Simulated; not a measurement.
# V2O2, PBEsol +U: a self-consistent calculation at fixed positions

Program: an electronic-structure code (development build), plane waves with its own PAW datasets. The cell is a known structure type with other elements put in, at an estimated volume. It was generated, and needn't be a real material.

## Input

Lengths are in Å, energies in eV and positions fractional. Keys for the starting density, mixing and convergence are left out.

```yaml
crystal:
  lattice:
    - [4.38713199, 2.19356599, 2.19356599]
    - [2.19356599, 4.38713199, 2.19356599]
    - [2.19356599, 2.19356599, 4.38713199]
  atoms:
    - { symbol: V, position: [0.0, 0.0, 0.0], spin: 3.0 }
    - { symbol: V, position: [0.5, 0.5, 0.5], spin: -3.0 }
    - { symbol: O, position: [0.25, 0.25, 0.25] }
    - { symbol: O, position: [0.75, 0.75, 0.75] }
kpoints:
  mp_grid: { grid: [7, 7, 7], shift: [0.0, 0.0, 0.0] }
magnetization:
  spin_polarized: true
scf:
  occupations: { method: fermi_dirac }
hamiltonian:
  pseudopotentials: { kind: paw }
  xc: pbesol
  hubbard:
    projectors: all-electron-ortho-atomic
    sites: [{ species: V, l: d, u_eff: 5.85 }]
basis:
  ecutwfc: 420
```

## Result

- Free energy: -6889.0993 eV per cell, -1722.2748 eV per atom (its zero depends on the PAW datasets)
- Energy extrapolated to zero smearing: -6889.0993 eV per cell
- Valence electrons: 38
- k-points at the start of the run: 44
- Spin: collinear
- Total spin moment of the cell: about 0.0 μB

Electrons near each atom are the smooth valence density's integral over a sphere (radii in Å: V 1.40, O 0.95). The spheres may overlap, only waves up to 11 Å⁻¹ are summed, and the values aren't ionic charges. The spin moments are the program's own, from other spheres that don't overlap.

| Atom | Electrons | Spin moment, μB |
|---|---|---|
| V 1 | 12.21 | 2.31 |
| V 2 | 12.21 | -2.31 |
| O 3 | 5.75 | 0.00 |
| O 4 | 5.75 | 0.00 |

Long-wave Fourier components of the smooth valence density, as its integral over the cell times exp(-iG·r), in electrons:

| h k l | d, Å | Re | Im |
|---|---|---|---|
| 0 1 1 | 2.533 | 6.80 | 0.00 |
| 1 1 0 | 2.533 | 6.80 | 0.00 |
| 1 0 1 | 2.533 | 6.80 | 0.00 |
| 2 2 2 | 2.533 | 6.81 | 0.00 |
| 1 2 1 | 2.194 | 19.6 | 0.00 |
| 1 1 2 | 2.194 | 19.6 | 0.00 |
| 2 1 1 | 2.194 | 19.6 | 0.00 |
| 0 1 -1 | 1.551 | 11.9 | 0.00 |
| 1 0 -1 | 1.551 | 11.9 | 0.00 |
| 1 -1 0 | 1.551 | 11.9 | 0.00 |
| 2 3 3 | 1.551 | 12.0 | 0.00 |
| 3 3 2 | 1.551 | 12.0 | 0.00 |
| 3 2 3 | 1.551 | 12.0 | 0.00 |
| 0 2 0 | 1.323 | 3.20 | 0.00 |

This state isn't known to be the ground state.
